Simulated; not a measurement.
# Mn2Al2Sn2, PBE: a self-consistent calculation at fixed positions

Program: an electronic-structure code (development build), plane waves with its own PAW datasets. The cell is a known structure type with other elements put in, then strained and with its atoms displaced. It was generated, and needn't be a real material.

## Input

Lengths are in Å, energies in eV and positions fractional. Keys for the starting density, mixing and convergence are left out.

```yaml
crystal:
  lattice:
    - [4.309427, 0.003397, 0.051955]
    - [0.003397, 4.180291, -0.079324]
    - [0.078756, -0.120242, 6.4589]
  atoms:
    - { symbol: Mn, position: [0.042768, 0.005687, 0.992225] }
    - { symbol: Mn, position: [0.524684, 0.552366, 0.990272] }
    - { symbol: Al, position: [0.498993, 0.954326, 0.708937] }
    - { symbol: Al, position: [0.027917, 0.461464, 0.244766] }
    - { symbol: Sn, position: [0.515636, 0.005603, 0.29307] }
    - { symbol: Sn, position: [0.978901, 0.556409, 0.707558] }
kpoints:
  mp_grid: { grid: [4, 4, 3], shift: [0.5, 0.0, 0.0] }
magnetization:
  spin_polarized: false
scf:
  occupations: { method: fermi_dirac }
  lower_state_search: "off"
hamiltonian:
  pseudopotentials: { kind: paw }
  xc: pbe
basis:
  ecutwfc: 420
```

## Result

- Free energy: -20919.3644 eV per cell, -3486.5607 eV per atom (its zero depends on the PAW datasets)
- Energy extrapolated to zero smearing: -20919.2010 eV per cell
- Valence electrons: 64
- k-points at the start of the run: 24
- Spin: not polarised

Electrons near each atom are the smooth valence density's integral over a sphere (radii in Å: Mn 1.40, Al 1.40, Sn 1.40). The spheres may overlap, only waves up to 11 Å⁻¹ are summed, and the values aren't ionic charges.

| Atom | Electrons |
|---|---|
| Mn 1 | 14.46 |
| Mn 2 | 14.45 |
| Al 3 | 2.12 |
| Al 4 | 2.06 |
| Sn 5 | 12.31 |
| Sn 6 | 12.37 |

Long-wave Fourier components of the smooth valence density, as its integral over the cell times exp(-iG·r), in electrons:

| h k l | d, Å | Re | Im |
|---|---|---|---|
| 0 0 1 | 6.454 | 20.6 | 1.47 |
| 1 0 0 | 4.309 | -0.35 | 0.77 |
| 0 1 0 | 4.178 | 1.27 | 6.81 |
| 1 0 1 | 3.624 | -0.37 | 14.2 |
| 0 1 -1 | 3.569 | 4.32 | 18.3 |
| 1 0 -1 | 3.544 | 0.45 | -17.8 |
| 0 1 1 | 3.449 | -3.82 | -13.1 |
| 0 0 2 | 3.227 | 5.61 | 2.06 |
| 1 1 0 | 3.003 | 2.15 | -5.37 |
| 1 -1 0 | 2.996 | 4.15 | -3.53 |
| 1 -1 1 | 2.764 | 27.1 | 2.12 |
| 1 1 -1 | 2.733 | 22.0 | -9.32 |
| 1 1 1 | 2.712 | 21.6 | -7.07 |
| 1 -1 -1 | 2.673 | 18.7 | -1.59 |

This state isn't known to be the ground state.
